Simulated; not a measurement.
# Co2S8Mo4, PBE: a self-consistent calculation at fixed positions

Program: an electronic-structure code (development build), plane waves with its own PAW datasets. The cell is a slab in vacuum. It was generated, and needn't be a real material.

## Input

Lengths are in Å, energies in eV and positions fractional. Keys for the starting density, mixing and convergence are left out.

```yaml
crystal:
  lattice:
    - [6.292915, 0.0, 0.0]
    - [-2.59834, -5.805054, 0.0]
    - [0.0, 0.0, 13.820586]
  atoms:
    - { symbol: Co, position: [0.916507, 0.900484, 0.111232] }
    - { symbol: Co, position: [0.837752, 0.731346, 0.342327] }
    - { symbol: S, position: [0.944729, 0.573624, 0.204607] }
    - { symbol: S, position: [0.837927, 0.419842, 0.434765] }
    - { symbol: S, position: [0.953143, 0.248017, 0.021643] }
    - { symbol: S, position: [0.854664, 0.095513, 0.267638] }
    - { symbol: S, position: [0.387273, 0.095949, 0.137786] }
    - { symbol: S, position: [0.288187, 0.940246, 0.382835] }
    - { symbol: S, position: [0.530015, 0.717298, 0.091249] }
    - { symbol: S, position: [0.410976, 0.549832, 0.327282] }
    - { symbol: Mo, position: [0.209911, 0.381074, 0.18444] }
    - { symbol: Mo, position: [0.128136, 0.20856, 0.404896] }
    - { symbol: Mo, position: [0.687138, 0.470373, 0.051215] }
    - { symbol: Mo, position: [0.590921, 0.277816, 0.292816] }
kpoints:
  mp_grid: { grid: [3, 3, 1], shift: [0.0, 0.0, 0.0] }
magnetization:
  spin_polarized: false
scf:
  occupations: { method: fermi_dirac }
  lower_state_search: "off"
hamiltonian:
  pseudopotentials: { kind: paw }
  xc: pbe
basis:
  ecutwfc: 420
```

## Result

- Free energy: -37292.5955 eV per cell, -2663.7568 eV per atom (its zero depends on the PAW datasets)
- Energy extrapolated to zero smearing: -37292.3315 eV per cell
- Valence electrons: 138
- k-points at the start of the run: 5
- Spin: not polarised

Electrons near each atom are the smooth valence density's integral over a sphere (radii in Å: Co 1.39, S 1.32, Mo 1.40). The spheres may overlap, only waves up to 11 Å⁻¹ are summed, and the values aren't ionic charges.

| Atom | Electrons |
|---|---|
| Co 1 | 16.49 |
| Co 2 | 16.50 |
| S 3 | 5.42 |
| S 4 | 5.28 |
| S 5 | 5.18 |
| S 6 | 5.48 |
| S 7 | 5.25 |
| S 8 | 5.30 |
| S 9 | 5.45 |
| S 10 | 5.50 |
| Mo 11 | 12.59 |
| Mo 12 | 12.50 |
| Mo 13 | 12.47 |
| Mo 14 | 12.67 |

Long-wave Fourier components of the smooth valence density, as the integral over the cell of the density times exp(-iG·r), in electrons:

| h k l | d, Å | Re | Im |
|---|---|---|---|
| 0 0 1 | 13.821 | 10.1 | -92.9 |
| 0 0 2 | 6.910 | -10.2 | 0.59 |
| 0 1 0 | 5.805 | -9.81 | -10.7 |
| 1 0 0 | 5.744 | 19.2 | 19.8 |
| 0 1 1 | 5.352 | -7.88 | 9.23 |
| 0 1 -1 | 5.352 | 3.09 | -1.47 |
| 1 -1 0 | 5.309 | 32.8 | -14.0 |
| 1 0 1 | 5.304 | 8.83 | -0.60 |
| 1 0 -1 | 5.304 | -11.6 | 20.9 |
| 1 -1 1 | 4.956 | -4.34 | -19.9 |
| 1 -1 -1 | 4.956 | 14.9 | 25.7 |
| 0 0 3 | 4.607 | 16.4 | -31.8 |
| 0 1 2 | 4.445 | 5.49 | -0.68 |
| 0 1 -2 | 4.445 | -2.68 | 2.85 |

This state isn't known to be the ground state. Spin polarisation was switched off, and a magnetic state may lie much lower.
